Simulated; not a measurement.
# Rh2MnSn, a composed functional: a self-consistent calculation at fixed positions

Program: an electronic-structure code (development build), plane waves with its own PAW datasets. The cell is strained, with displaced atoms. It was generated, and needn't be a real material.

## Input

Lengths are in Å, energies in eV and positions fractional. Keys for the starting density, mixing and convergence are left out.

```yaml
crystal:
  lattice:
    - [-0.008804, 3.107526, 3.115046]
    - [3.07612, -0.018391, 3.124633]
    - [3.063008, 3.104001, -0.005279]
  atoms:
    - { symbol: Rh, position: [0.275566, 0.209741, 0.251645], spin: 1.0 }
    - { symbol: Rh, position: [0.754632, 0.71505, 0.762174], spin: 1.0 }
    - { symbol: Mn, position: [0.989565, 0.032161, 0.993092], spin: -4.5 }
    - { symbol: Sn, position: [0.501629, 0.494962, 0.502507], spin: 0.0 }
kpoints:
  mp_grid: { grid: [3, 3, 3], shift: [0, 0, 0] }
magnetization:
  spin_polarized: true
scf:
  occupations: { method: fermi_dirac }
hamiltonian:
  pseudopotentials: { kind: paw }
  xc: { preset: r2scan0, exx: 0.093 }
basis:
  ecutwfc: 500
```

## Result

The hybrid ran on the mesh above. Its free energy and density were then corrected to a 5×5×5 mesh, by adding the change that an r2SCAN run showed between the two meshes.

- Free energy: -22773.8047 eV per cell, -5693.4512 eV per atom (its zero depends on the PAW datasets)
- Valence electrons: 63
- k-points at the start of the run: 14
- Spin: collinear
- Total spin moment of the cell: about -5.5 μB

Electrons near each atom are the smooth valence density's integral over a sphere (radii in Å: Rh 1.40, Mn 1.40, Sn 1.40). The spheres may overlap, only waves up to 11 Å⁻¹ are summed, and the values aren't ionic charges. The spin moments are the program's own, from other spheres that don't overlap.

| Atom | Electrons | Spin moment, μB |
|---|---|---|
| Rh 1 | 16.49 | -0.62 |
| Rh 2 | 16.49 | -0.61 |
| Mn 3 | 14.43 | -4.00 |
| Sn 4 | 12.58 | 0.03 |

Long-wave Fourier components of the smooth valence density, as its integral over the cell times exp(-iG·r), in electrons:

| h k l | d, Å | Re | Im |
|---|---|---|---|
| 0 1 0 | 3.599 | 2.23 | -2.51 |
| 1 0 0 | 3.585 | 0.42 | 1.00 |
| 0 0 1 | 3.579 | 2.87 | 0.61 |
| 1 1 1 | 3.571 | 2.41 | -1.08 |
| 1 1 0 | 3.123 | -3.04 | -4.43 |
| 1 0 1 | 3.115 | -3.01 | 4.03 |
| 0 1 1 | 3.074 | -2.80 | -5.78 |
| 0 1 -1 | 2.211 | 28.7 | 2.52 |
| 2 1 1 | 2.200 | 29.4 | -0.20 |
| 1 -1 0 | 2.196 | 28.2 | -3.02 |
| 1 2 1 | 2.192 | 28.1 | 2.83 |
| 1 0 -1 | 2.189 | 29.1 | -0.56 |
| 1 1 2 | 2.180 | 29.1 | 0.36 |
| 1 2 0 | 1.884 | 2.26 | -2.46 |

This state isn't known to be the ground state.
